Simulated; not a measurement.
# AuCrS2, a composed functional: a self-consistent calculation at fixed positions

Program: an electronic-structure code (development build), plane waves with its own PAW datasets. The cell is strained, with displaced atoms. It was generated, and needn't be a real material.

## Input

Lengths are in Å, energies in eV and positions fractional. Keys for the starting density, mixing and convergence are left out.

```yaml
crystal:
  lattice:
    - [1.729202, 2.864604, 0.015944]
    - [-1.763919, 2.884648, 0.065504]
    - [-1.854166, 1.064838, 7.286027]
  atoms:
    - { symbol: Au, position: [0.827343, 0.352101, 0.500633], spin: 0.0 }
    - { symbol: Cr, position: [0.33573, 0.343646, 0.996718], spin: 3.0 }
    - { symbol: S, position: [0.937588, 0.11341, 0.818464], spin: 0.0 }
    - { symbol: S, position: [0.729642, 0.542908, 0.181705], spin: 0.0 }
kpoints:
  mp_grid: { grid: [4, 4, 2], shift: [0, 0, 0] }
magnetization:
  spin_polarized: true
scf:
  occupations: { method: fermi_dirac, width: 0.0215 }
hamiltonian:
  pseudopotentials: { kind: paw }
  xc:
    exchange: pbe
    correlation: pbe
    exx: { coeff: 0.454, omega: 0.243 }
basis:
  ecutwfc: 420
```

## Result

The hybrid ran on the mesh above. Its free energy and density were then corrected to a 6×6×3 mesh, by adding the change that a PBE run showed between the two meshes.

- Free energy: -18340.2348 eV per cell, -4585.0587 eV per atom (its zero depends on the PAW datasets)
- Valence electrons: 45
- k-points at the start of the run: 20
- Spin: collinear
- Total spin moment of the cell: about 3.0 μB

Electrons near each atom are the smooth valence density's integral over a sphere (radii in Å: Au 1.40, Cr 1.40, S 1.32). The spheres may overlap, only waves up to 11 Å⁻¹ are summed, and the values aren't ionic charges. The spin moments are the program's own, from other spheres that don't overlap.

| Atom | Electrons | Spin moment, μB |
|---|---|---|
| Au 1 | 17.93 | -0.01 |
| Cr 2 | 13.52 | 2.80 |
| S 3 | 5.66 | -0.07 |
| S 4 | 5.62 | -0.07 |

Long-wave Fourier components of the smooth valence density, as its integral over the cell times exp(-iG·r), in electrons:

| h k l | d, Å | Re | Im |
|---|---|---|---|
| 0 0 1 | 7.243 | -0.18 | 0.33 |
| 0 0 2 | 3.622 | 19.4 | 0.31 |
| 0 1 1 | 2.987 | 3.99 | 5.16 |
| 1 0 0 | 2.938 | 2.68 | 5.75 |
| 1 0 -1 | 2.872 | -10.5 | -18.6 |
| 0 1 0 | 2.863 | -12.2 | -17.4 |
| 1 1 0 | 2.839 | 2.84 | -5.04 |
| 1 1 1 | 2.797 | -9.28 | 18.9 |
| 0 1 2 | 2.669 | -9.04 | -12.4 |
| 1 0 1 | 2.595 | -7.19 | -13.2 |
| 1 1 -1 | 2.512 | -5.87 | 13.5 |
| 1 0 -2 | 2.463 | -1.67 | -1.10 |
| 1 1 2 | 2.428 | -1.42 | 1.23 |
| 0 1 -1 | 2.425 | -0.45 | -1.75 |

This state isn't known to be the ground state.
